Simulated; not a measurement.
# CdMgGa2O6, PBE: a self-consistent calculation at fixed positions

Program: an electronic-structure code (development build), plane waves with its own PAW datasets. The cell is a known structure type with other elements put in, then strained and with its atoms displaced. It was generated, and needn't be a real material.

## Input

Lengths are in Å, energies in eV and positions fractional. Keys for the starting density, mixing and convergence are left out.

```yaml
crystal:
  lattice:
    - [2.495005, 4.361169, -0.09494]
    - [-2.417862, 4.31663, -0.069451]
    - [-0.053533, -2.996187, 5.567272]
  atoms:
    - { symbol: Cd, position: [0.998437, 0.005271, 0.993075] }
    - { symbol: Mg, position: [0.516555, 0.489304, 0.498494] }
    - { symbol: Ga, position: [0.249753, 0.227895, 0.727824] }
    - { symbol: Ga, position: [0.757996, 0.752407, 0.279674] }
    - { symbol: O, position: [0.749133, 0.760781, 0.822511] }
    - { symbol: O, position: [0.306425, 0.760575, 0.827057] }
    - { symbol: O, position: [0.756804, 0.314529, 0.82837] }
    - { symbol: O, position: [0.235483, 0.235236, 0.174908] }
    - { symbol: O, position: [0.702702, 0.218349, 0.162457] }
    - { symbol: O, position: [0.234527, 0.685559, 0.164577] }
kpoints:
  mp_grid: { grid: [4, 5, 3], shift: [0.5, 0.5, 0.0] }
magnetization:
  spin_polarized: false
scf:
  occupations: { method: fermi_dirac, width: 0.0177 }
  lower_state_search: "off"
hamiltonian:
  pseudopotentials: { kind: paw }
  xc: pbe
basis:
  ecutwfc: 420
```

## Result

- Free energy: -21130.7925 eV per cell, -2113.0792 eV per atom (its zero depends on the PAW datasets)
- Energy extrapolated to zero smearing: -21130.7890 eV per cell
- Valence electrons: 92
- k-points at the start of the run: 30
- Spin: not polarised

Electrons near each atom are the smooth valence density's integral over a sphere (radii in Å: Cd 1.40, Mg 1.40, Ga 1.40, O 0.95). The spheres may overlap, only waves up to 11 Å⁻¹ are summed, and the values aren't ionic charges.

| Atom | Electrons |
|---|---|
| Cd 1 | 21.34 |
| Mg 2 | 9.10 |
| Ga 3 | 11.49 |
| Ga 4 | 11.49 |
| O 5 | 5.60 |
| O 6 | 5.61 |
| O 7 | 5.65 |
| O 8 | 5.67 |
| O 9 | 5.63 |
| O 10 | 5.59 |

Long-wave Fourier components of the smooth valence density, as its integral over the cell times exp(-iG·r), in electrons:

| h k l | d, Å | Re | Im |
|---|---|---|---|
| 0 0 1 | 5.509 | 20.9 | 1.08 |
| 1 1 -1 | 4.233 | 6.62 | -0.77 |
| 1 0 0 | 4.140 | 6.21 | 1.11 |
| 0 1 0 | 4.099 | 7.44 | -0.85 |
| 1 0 -1 | 3.863 | 11.4 | -0.37 |
| 0 1 -1 | 3.789 | 11.5 | -1.84 |
| 1 1 0 | 3.782 | 10.8 | -1.40 |
| 1 1 -2 | 3.049 | 29.0 | 0.26 |
| 0 1 1 | 2.945 | 28.1 | 0.57 |
| 1 0 1 | 2.942 | 28.2 | -1.57 |
| 0 0 2 | 2.755 | -10.8 | 1.39 |
| 1 0 -2 | 2.657 | 18.1 | 0.56 |
| 0 1 -2 | 2.620 | 17.0 | -1.12 |
| 1 1 1 | 2.582 | 18.4 | 1.00 |

This state isn't known to be the ground state.
